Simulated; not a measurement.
# CeSb, PBE: a self-consistent calculation at fixed positions

Program: an electronic-structure code (development build), plane waves with its own PAW datasets. The cell is a known structure type with other elements put in, then strained and with its atoms displaced. It was generated, and needn't be a real material.

## Input

Lengths are in Å, energies in eV and positions fractional. Keys for the starting density, mixing and convergence are left out.

```yaml
crystal:
  lattice:
    - [0.068259, 3.261432, 3.165888]
    - [3.378071, -0.051424, 3.285571]
    - [3.353822, 3.356867, -0.027175]
  atoms:
    - { symbol: Ce, position: [0.857668, 0.03153, 0.053592] }
    - { symbol: Sb, position: [0.504404, 0.552832, 0.415828] }
kpoints:
  mp_grid: { grid: [5, 5, 5], shift: [0.5, 0.5, 0.5] }
magnetization:
  spin_polarized: false
scf:
  occupations: { method: fermi_dirac }
  lower_state_search: "off"
hamiltonian:
  pseudopotentials: { kind: paw }
  xc: pbe
basis:
  ecutwfc: 420
```

## Result

- Free energy: -13061.2757 eV per cell, -6530.6378 eV per atom (its zero depends on the PAW datasets)
- Energy extrapolated to zero smearing: -13061.1222 eV per cell
- Valence electrons: 27
- k-points at the start of the run: 63
- Spin: not polarised

Electrons near each atom are the smooth valence density's integral over a sphere (radii in Å: Ce 1.40, Sb 1.40). The spheres may overlap, only waves up to 11 Å⁻¹ are summed, and the values aren't ionic charges.

| Atom | Electrons |
|---|---|
| Ce 1 | 9.34 |
| Sb 2 | 13.30 |

Long-wave Fourier components of the smooth valence density, as its integral over the cell times exp(-iG·r), in electrons:

| h k l | d, Å | Re | Im |
|---|---|---|---|
| 0 1 0 | 3.888 | -3.84 | 2.26 |
| 0 0 1 | 3.848 | -3.20 | -7.58 |
| 1 1 1 | 3.806 | -4.56 | 0.45 |
| 1 0 0 | 3.702 | -6.63 | 5.13 |
| 1 0 1 | 3.332 | 13.1 | 7.51 |
| 0 1 1 | 3.331 | 14.1 | -0.81 |
| 1 1 0 | 3.236 | 12.7 | -0.09 |
| 0 1 -1 | 2.375 | 7.37 | -4.96 |
| 1 1 2 | 2.373 | 8.26 | 4.61 |
| 1 2 1 | 2.355 | 9.53 | -0.71 |
| 1 -1 0 | 2.339 | 7.91 | 4.52 |
| 1 0 -1 | 2.288 | 6.60 | -1.18 |
| 2 1 1 | 2.271 | 7.42 | 3.31 |
| 1 0 2 | 2.032 | -1.29 | -4.76 |

This state isn't known to be the ground state.
